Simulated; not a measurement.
# Se6Yb2ZrNd, r2SCAN: a self-consistent calculation at fixed positions

Program: an electronic-structure code (development build), plane waves with its own PAW datasets. The cell is a crystal's, with a point defect. It was generated, and needn't be a real material.

## Input

Lengths are in Å, energies in eV and positions fractional. Keys for the starting density, mixing and convergence are left out.

```yaml
crystal:
  lattice:
    - [3.802638, -0.028876, 0.033453]
    - [1.948395, -6.434878, -0.010457]
    - [-0.082423, -0.041082, -10.063724]
  atoms:
    - { symbol: Se, position: [0.077345, 0.838874, 0.7428] }
    - { symbol: Se, position: [0.843323, 0.17948, 0.256115] }
    - { symbol: Yb, position: [0.938507, 0.011409, 0.022507] }
    - { symbol: Yb, position: [0.970713, 0.98871, 0.489892] }
    - { symbol: Se, position: [0.41516, 0.248499, 0.932469] }
    - { symbol: Se, position: [0.594609, 0.656524, 0.444287] }
    - { symbol: Se, position: [0.597121, 0.69418, 0.052142] }
    - { symbol: Se, position: [0.32056, 0.283244, 0.581213] }
    - { symbol: Zr, position: [0.865265, 0.458091, 0.72336] }
    - { symbol: Nd, position: [0.297933, 0.516758, 0.236691] }
kpoints:
  mp_grid: { grid: [5, 3, 2], shift: [0.5, 0.5, 0.5] }
magnetization:
  spin_polarized: false
scf:
  occupations: { method: methfessel_paxton, width: 0.0901 }
hamiltonian:
  pseudopotentials: { kind: paw }
  xc: r2scan
total_charge: -1
basis:
  ecutwfc: 500
```

## Result

- Free energy: -72021.2681 eV per cell, -7202.1268 eV per atom (its zero depends on the PAW datasets)
- Energy extrapolated to zero smearing: -72021.2689 eV per cell
- Valence electrons: 171
- k-points at the start of the run: 15
- Spin: not polarised

Electrons near each atom are the smooth valence density's integral over a sphere (radii in Å: Se 1.40, Yb 1.40, Zr 1.40, Nd 1.40). The spheres may overlap, only waves up to 11 Å⁻¹ are summed, and the values aren't ionic charges.

| Atom | Electrons |
|---|---|
| Se 1 | 15.10 |
| Se 2 | 15.40 |
| Yb 3 | 22.40 |
| Yb 4 | 22.20 |
| Se 5 | 15.33 |
| Se 6 | 15.25 |
| Se 7 | 15.27 |
| Se 8 | 15.42 |
| Zr 9 | 9.94 |
| Nd 10 | 11.73 |

Long-wave Fourier components of the smooth valence density, as its integral over the cell times exp(-iG·r), in electrons:

| h k l | d, Å | Re | Im |
|---|---|---|---|
| 0 0 1 | 10.062 | -1.47 | -2.99 |
| 0 1 0 | 6.420 | 20.3 | -5.11 |
| 0 1 1 | 5.433 | 4.75 | 0.06 |
| 0 1 -1 | 5.391 | 5.87 | -3.74 |
| 0 0 2 | 5.031 | 31.7 | -8.88 |
| 0 1 2 | 3.976 | 30.1 | 5.70 |
| 0 1 -2 | 3.944 | 29.5 | 3.13 |
| 1 1 0 | 3.660 | 38.5 | 9.56 |
| 1 0 0 | 3.631 | 18.5 | 8.85 |
| 1 1 -1 | 3.455 | 8.56 | 23.0 |
| 1 0 -1 | 3.436 | -24.5 | -1.19 |
| 1 1 1 | 3.425 | -10.1 | -11.5 |
| 1 0 1 | 3.395 | 8.98 | 12.9 |
| 0 0 3 | 3.354 | 6.81 | -6.00 |

This state isn't known to be the ground state.
